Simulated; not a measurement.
# Fe4Sb4, r2SCAN: a self-consistent calculation at fixed positions

Program: an electronic-structure code (development build), plane waves with its own PAW datasets. The cell is a known structure type with other elements put in, at an estimated volume. It was generated, and needn't be a real material.

## Input

Lengths are in Å, energies in eV and positions fractional. Keys for the starting density, mixing and convergence are left out.

```yaml
crystal:
  lattice:
    - [6.413932, 0.0, 0.0]
    - [0.0, 5.742977, 0.0]
    - [0.0, 0.0, 3.424528]
  atoms:
    - { symbol: Fe, position: [0.2, 0.005, 0.25] }
    - { symbol: Fe, position: [0.8, 0.995, 0.75] }
    - { symbol: Fe, position: [0.7, 0.495, 0.75] }
    - { symbol: Fe, position: [0.3, 0.505, 0.25] }
    - { symbol: Sb, position: [0.57, 0.19, 0.25] }
    - { symbol: Sb, position: [0.43, 0.81, 0.75] }
    - { symbol: Sb, position: [0.07, 0.31, 0.75] }
    - { symbol: Sb, position: [0.93, 0.69, 0.25] }
kpoints:
  mp_grid: { grid: [3, 3, 5], shift: [0.5, 0.0, 0.5] }
magnetization:
  spin_polarized: false
scf:
  occupations: { method: fermi_dirac }
  lower_state_search: "off"
hamiltonian:
  pseudopotentials: { kind: paw }
  xc: r2scan
basis:
  ecutwfc: 500
```

## Result

- Free energy: -43936.5344 eV per cell, -5492.0668 eV per atom (its zero depends on the PAW datasets)
- Energy extrapolated to zero smearing: -43936.4053 eV per cell
- Valence electrons: 124
- k-points at the start of the run: 12
- Spin: not polarised

Electrons near each atom are the smooth valence density's integral over a sphere (radii in Å: Fe 1.40, Sb 1.40). The spheres may overlap, only waves up to 11 Å⁻¹ are summed, and the values aren't ionic charges.

| Atom | Electrons |
|---|---|
| Fe 1 | 16.08 |
| Fe 2 | 16.08 |
| Fe 3 | 16.08 |
| Fe 4 | 16.08 |
| Sb 5 | 13.49 |
| Sb 6 | 13.49 |
| Sb 7 | 13.49 |
| Sb 8 | 13.49 |

Long-wave Fourier components of the smooth valence density, as the integral over the cell of the density times exp(-iG·r), in electrons:

| h k l | d, Å | Re | Im |
|---|---|---|---|
| 1 1 0 | 4.279 | 1.69 | 0.00 |
| 1 -1 0 | 4.279 | 1.69 | 0.00 |
| 2 0 0 | 3.207 | -14.9 | 0.00 |
| 1 0 1 | 3.021 | -28.8 | 0.00 |
| 1 0 -1 | 3.021 | 28.8 | 0.00 |
| 0 2 0 | 2.872 | 19.9 | 0.00 |
| 2 1 0 | 2.800 | -24.7 | 0.00 |
| 2 -1 0 | 2.800 | 24.7 | 0.00 |
| 1 1 1 | 2.674 | 26.6 | 0.00 |
| 1 1 -1 | 2.674 | -26.6 | 0.00 |
| 1 -1 1 | 2.674 | -26.6 | 0.00 |
| 1 -1 -1 | 2.674 | 26.6 | 0.00 |
| 1 2 0 | 2.621 | 6.71 | 0.00 |
| 1 -2 0 | 2.621 | -6.71 | 0.00 |

This state isn't known to be the ground state. Spin polarisation was switched off, and a magnetic state may lie much lower.
